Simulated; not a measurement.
# RuTi2H6, PBE: a self-consistent calculation at fixed positions

Program: an electronic-structure code (development build), plane waves with its own PAW datasets. The cell is a known structure type with other elements put in, then strained and with its atoms displaced. It was generated, and needn't be a real material.

## Input

Lengths are in Å, energies in eV and positions fractional. Keys for the starting density, mixing and convergence are left out.

```yaml
crystal:
  lattice:
    - [-0.0058, 3.387329, 3.413911]
    - [3.404557, 0.023883, 3.384228]
    - [3.443762, 3.396852, -0.015322]
  atoms:
    - { symbol: Ru, position: [0.006347, 0.993222, 0.98922] }
    - { symbol: Ti, position: [0.220616, 0.264236, 0.238765] }
    - { symbol: Ti, position: [0.738777, 0.742611, 0.737659] }
    - { symbol: H, position: [0.744503, 0.245232, 0.242425] }
    - { symbol: H, position: [0.278142, 0.75999, 0.19858] }
    - { symbol: H, position: [0.185731, 0.768224, 0.789652] }
    - { symbol: H, position: [0.790612, 0.233899, 0.7784] }
    - { symbol: H, position: [0.192929, 0.228681, 0.809913] }
    - { symbol: H, position: [0.753782, 0.779324, 0.239928] }
kpoints:
  mp_grid: { grid: [5, 5, 5], shift: [0.5, 0.0, 0.0] }
magnetization:
  spin_polarized: false
scf:
  occupations: { method: fermi_dirac }
  lower_state_search: "off"
hamiltonian:
  pseudopotentials: { kind: paw }
  xc: pbe
basis:
  ecutwfc: 420
```

## Result

- Free energy: -10972.5521 eV per cell, -1219.1725 eV per atom (its zero depends on the PAW datasets)
- Energy extrapolated to zero smearing: -10972.4368 eV per cell
- Valence electrons: 46
- k-points at the start of the run: 63
- Spin: not polarised

Electrons near each atom are the smooth valence density's integral over a sphere (radii in Å: Ru 1.40, Ti 1.40, H 0.66). The spheres may overlap, only waves up to 11 Å⁻¹ are summed, and the values aren't ionic charges.

| Atom | Electrons |
|---|---|
| Ru 1 | 16.48 |
| Ti 2 | 10.58 |
| Ti 3 | 10.58 |
| H 4 | 0.66 |
| H 5 | 0.70 |
| H 6 | 0.82 |
| H 7 | 0.83 |
| H 8 | 0.83 |
| H 9 | 0.72 |

Long-wave Fourier components of the smooth valence density, as its integral over the cell times exp(-iG·r), in electrons:

| h k l | d, Å | Re | Im |
|---|---|---|---|
| 0 0 1 | 3.955 | 12.7 | 0.78 |
| 1 0 0 | 3.941 | 13.5 | -0.26 |
| 1 1 1 | 3.932 | 12.6 | 0.86 |
| 0 1 0 | 3.896 | 11.1 | 0.53 |
| 0 1 1 | 3.427 | -3.67 | 0.47 |
| 1 1 0 | 3.406 | -3.53 | -1.92 |
| 1 0 1 | 3.380 | -3.24 | -2.49 |
| 1 0 -1 | 2.432 | 18.7 | -1.16 |
| 1 1 2 | 2.418 | 18.2 | 3.99 |
| 2 1 1 | 2.405 | 17.9 | 4.36 |
| 1 2 1 | 2.400 | 18.1 | 2.62 |
| 1 -1 0 | 2.395 | 18.1 | 1.32 |
| 0 1 -1 | 2.394 | 18.3 | -1.36 |
| 0 1 2 | 2.075 | 6.92 | 1.25 |

This state isn't known to be the ground state.
